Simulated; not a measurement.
# NaBiRb2Br6, a composed functional: a self-consistent calculation at fixed positions

Program: an electronic-structure code (development build), plane waves with its own PAW datasets. The cell is a known structure type with other elements put in, then strained and with its atoms displaced. It was generated, and needn't be a real material.

## Input

Lengths are in Å, energies in eV and positions fractional. Keys for the starting density, mixing and convergence are left out.

```yaml
crystal:
  lattice:
    - [0.109949, 5.522411, 5.480231]
    - [5.60821, 0.058415, 5.531764]
    - [5.660226, 5.62596, 0.0064]
  atoms:
    - { symbol: Na, position: [0.941129, 0.016465, 0.027863] }
    - { symbol: Bi, position: [0.512239, 0.507196, 0.541636] }
    - { symbol: Rb, position: [0.259953, 0.218925, 0.2676] }
    - { symbol: Rb, position: [0.726794, 0.798621, 0.76808] }
    - { symbol: Br, position: [0.743733, 0.249485, 0.286825] }
    - { symbol: Br, position: [0.272291, 0.744818, 0.195778] }
    - { symbol: Br, position: [0.247042, 0.792393, 0.737736] }
    - { symbol: Br, position: [0.7624, 0.264256, 0.743525] }
    - { symbol: Br, position: [0.29372, 0.274996, 0.702213] }
    - { symbol: Br, position: [0.72435, 0.807049, 0.2189] }
kpoints:
  mp_grid: { grid: [2, 2, 2], shift: [0, 0, 0] }
magnetization:
  spin_polarized: false
scf:
  occupations: { method: fermi_dirac }
hamiltonian:
  pseudopotentials: { kind: paw }
  xc: { exchange: pbe, correlation: pbe, exx: { coeff: 0.423 } }
basis:
  ecutwfc: 420
```

## Result

The hybrid ran on the mesh above. Its free energy and density were then corrected to a 3×3×3 mesh, by adding the change that a PBE run showed between the two meshes.

- Free energy: -37156.9139 eV per cell, -3715.6914 eV per atom (its zero depends on the PAW datasets)
- Valence electrons: 84
- k-points at the start of the run: 8
- Spin: not polarised

Electrons near each atom are the smooth valence density's integral over a sphere (radii in Å: Na 1.40, Bi 1.40, Rb 1.40, Br 1.40). The spheres may overlap, only waves up to 11 Å⁻¹ are summed, and the values aren't ionic charges.

| Atom | Electrons |
|---|---|
| Na 1 | 8.51 |
| Bi 2 | 12.70 |
| Rb 3 | 7.43 |
| Rb 4 | 7.43 |
| Br 5 | 6.14 |
| Br 6 | 6.11 |
| Br 7 | 6.15 |
| Br 8 | 6.23 |
| Br 9 | 6.19 |
| Br 10 | 6.21 |

Long-wave Fourier components of the smooth valence density, as its integral over the cell times exp(-iG·r), in electrons:

| h k l | d, Å | Re | Im |
|---|---|---|---|
| 1 1 1 | 6.465 | -4.38 | 5.66 |
| 0 0 1 | 6.456 | -4.67 | 1.76 |
| 0 1 0 | 6.377 | 1.26 | -0.71 |
| 1 0 0 | 6.298 | -9.34 | 3.94 |
| 0 1 1 | 5.577 | 16.7 | 0.42 |
| 1 0 1 | 5.543 | 16.1 | -0.81 |
| 1 1 0 | 5.502 | 17.3 | 1.62 |
| 1 1 2 | 3.990 | 18.1 | -7.52 |
| 1 2 1 | 3.938 | 18.2 | -0.39 |
| 0 1 -1 | 3.922 | 19.8 | 8.85 |
| 1 0 -1 | 3.896 | 18.3 | 6.36 |
| 2 1 1 | 3.889 | 17.9 | -1.83 |
| 1 -1 0 | 3.875 | 17.4 | 4.97 |
| 1 2 2 | 3.392 | 7.13 | 3.67 |

This state isn't known to be the ground state.
